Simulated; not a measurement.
# C3SOH5, LC-ωPBE: a self-consistent calculation at fixed positions

Program: an electronic-structure code (development build), plane waves with its own PAW datasets. The system is an isolated atom, molecule or cluster in a periodic box.

## Input

Lengths are in Å, energies in eV and positions fractional. Keys for the starting density, mixing and convergence are left out.

```yaml
crystal:
  lattice:
    - [9.948308, 0.0, 0.0]
    - [0.0, 10.601356, 0.0]
    - [0.0, 0.0, 11.006279]
  atoms:
    - { symbol: C, position: [0.446800936, 0.562324708, 0.595220219], spin: 0.0 }
    - { symbol: C, position: [0.520467292, 0.585697696, 0.481724125], spin: 1.0 }
    - { symbol: C, position: [0.538379062, 0.462059111, 0.415335], spin: 0.0 }
    - { symbol: S, position: [0.433841251, 0.347925271, 0.49354181], spin: 0.0 }
    - { symbol: O, position: [0.359387388, 0.45177214, 0.590027276], spin: 0.0 }
    - { symbol: H, position: [0.519691362, 0.539300984, 0.673876764], spin: 0.0 }
    - { symbol: H, position: [0.392705233, 0.643347541, 0.624864218], spin: 0.0 }
    - { symbol: H, position: [0.452237514, 0.652074729, 0.424761146], spin: 0.0 }
    - { symbol: H, position: [0.496854526, 0.47049522, 0.326123236], spin: 0.0 }
    - { symbol: H, position: [0.640612612, 0.431878312, 0.411574058], spin: 0.0 }
kpoints:
  mp_grid: { grid: [1, 1, 1], shift: [0, 0, 0] }
magnetization:
  spin_polarized: true
scf:
  occupations: { method: gaussian, width: 0.0206 }
hamiltonian:
  pseudopotentials: { kind: paw }
  xc: lc_wpbe
basis:
  ecutwfc: 420
```

## Result

- Free energy: -2302.6879 eV per cell, -230.2688 eV per atom (its zero depends on the PAW datasets)
- Valence electrons: 29
- k-points at the start of the run: 1
- Spin: collinear
- Total spin moment of the cell: about 1.0 μB

Electrons near each atom are the smooth valence density's integral over a sphere (radii in Å: C 1.06, S 1.32, O 0.95, H 0.66). The spheres may overlap, only waves up to 11 Å⁻¹ are summed, and the values aren't ionic charges. The spin moments are the program's own, from other spheres that don't overlap.

| Atom | Electrons | Spin moment, μB |
|---|---|---|
| C 1 | 4.75 | -0.01 |
| C 2 | 4.30 | 0.21 |
| C 3 | 4.62 | -0.01 |
| S 4 | 5.83 | 0.01 |
| O 5 | 5.84 | 0.03 |
| H 6 | 0.82 | 0.01 |
| H 7 | 0.92 | 0.00 |
| H 8 | 0.80 | 0.01 |
| H 9 | 0.91 | 0.00 |
| H 10 | 0.90 | 0.01 |

Long-wave Fourier components of the smooth valence density, as its integral over the cell times exp(-iG·r), in electrons:

| h k l | d, Å | Re | Im |
|---|---|---|---|
| 0 0 1 | 11.006 | -24.1 | 2.52 |
| 0 1 0 | 10.601 | -23.2 | -2.76 |
| 1 0 0 | 9.948 | -23.9 | -6.73 |
| 0 1 1 | 7.635 | 18.1 | 0.34 |
| 0 1 -1 | 7.635 | 20.0 | 4.97 |
| 1 0 1 | 7.380 | 23.9 | 4.32 |
| 1 0 -1 | 7.380 | 15.9 | 6.95 |
| 1 1 0 | 7.254 | 17.2 | 6.75 |
| 1 -1 0 | 7.254 | 20.8 | 3.52 |
| 1 1 1 | 6.057 | -16.5 | -5.06 |
| 1 1 -1 | 6.057 | -11.2 | -6.71 |
| 1 -1 1 | 6.057 | -21.9 | -1.04 |
| 1 -1 -1 | 6.057 | -12.8 | -4.21 |
| 0 0 2 | 5.503 | 13.0 | -3.43 |

This state isn't known to be the ground state.
